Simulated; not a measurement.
# Cl2Ag5Se4In, r2SCAN: a self-consistent calculation at fixed positions

Program: an electronic-structure code (development build), plane waves with its own PAW datasets. The cell is a known structure type with other elements put in, at an estimated volume. It was generated, and needn't be a real material.

## Input

Lengths are in Å, energies in eV and positions fractional. Keys for the starting density, mixing and convergence are left out.

```yaml
crystal:
  lattice:
    - [-7.67484, 0.0, 0.0]
    - [0.0, 0.0, 6.482542]
    - [0.0, 5.771409, 3.241271]
  atoms:
    - { symbol: Cl, position: [0.5, 0.29, 0.6536] }
    - { symbol: Cl, position: [0.5, 0.9436, 0.3464] }
    - { symbol: Ag, position: [0.7792, 0.68167, 0.38202] }
    - { symbol: Ag, position: [0.2208, 0.06369, 0.61798] }
    - { symbol: Ag, position: [0.2208, 0.68167, 0.38202] }
    - { symbol: Ag, position: [0.7792, 0.06369, 0.61798] }
    - { symbol: Se, position: [0.0, 0.11184, 0.29612] }
    - { symbol: Se, position: [0.0, 0.40796, 0.70388] }
    - { symbol: Ag, position: [0.5, 0.40207, 0.0] }
    - { symbol: Se, position: [0.7723, 0.6499, 0.0] }
    - { symbol: Se, position: [0.2277, 0.6499, 0.0] }
    - { symbol: In, position: [0.0, 0.4602, 0.0] }
kpoints:
  mp_grid: { grid: [3, 3, 3], shift: [0.0, 0.0, 0.0] }
magnetization:
  spin_polarized: false
scf:
  occupations: { method: fermi_dirac }
  lower_state_search: "off"
hamiltonian:
  pseudopotentials: { kind: paw }
  xc: r2scan
basis:
  ecutwfc: 500
```

## Result

- Free energy: -67708.8674 eV per cell, -5642.4056 eV per atom (its zero depends on the PAW datasets)
- Energy extrapolated to zero smearing: -67708.7491 eV per cell
- Valence electrons: 186
- k-points at the start of the run: 8
- Spin: not polarised

Electrons near each atom are the smooth valence density's integral over a sphere (radii in Å: Cl 1.28, Ag 1.40, Se 1.40, In 1.40). The spheres may overlap, only waves up to 11 Å⁻¹ are summed, and the values aren't ionic charges.

| Atom | Electrons |
|---|---|
| Cl 1 | 6.19 |
| Cl 2 | 6.19 |
| Ag 3 | 17.93 |
| Ag 4 | 17.93 |
| Ag 5 | 17.93 |
| Ag 6 | 17.93 |
| Se 7 | 15.35 |
| Se 8 | 15.35 |
| Ag 9 | 17.91 |
| Se 10 | 15.39 |
| Se 11 | 15.39 |
| In 12 | 12.90 |

Long-wave Fourier components of the smooth valence density, as its integral over the cell times exp(-iG·r), in electrons:

| h k l | d, Å | Re | Im |
|---|---|---|---|
| 1 0 0 | 7.675 | 28.3 | 0.00 |
| 0 0 1 | 5.771 | -8.21 | 0.00 |
| 0 1 0 | 5.652 | -20.9 | 7.49 |
| 0 1 1 | 5.652 | -20.9 | 7.49 |
| 1 0 1 | 4.613 | -12.2 | 0.00 |
| 1 0 -1 | 4.613 | -12.2 | 0.00 |
| 1 1 0 | 4.551 | -0.65 | -0.08 |
| 1 1 1 | 4.551 | -0.65 | -0.08 |
| 1 -1 0 | 4.551 | -0.65 | 0.08 |
| 1 -1 -1 | 4.551 | -0.65 | 0.08 |
| 2 0 0 | 3.837 | -20.6 | 0.00 |
| 0 1 2 | 3.309 | -70.7 | 1.24 |
| 0 1 -1 | 3.309 | -70.7 | 1.24 |
| 0 2 1 | 3.241 | -19.0 | 43.0 |

This state isn't known to be the ground state.
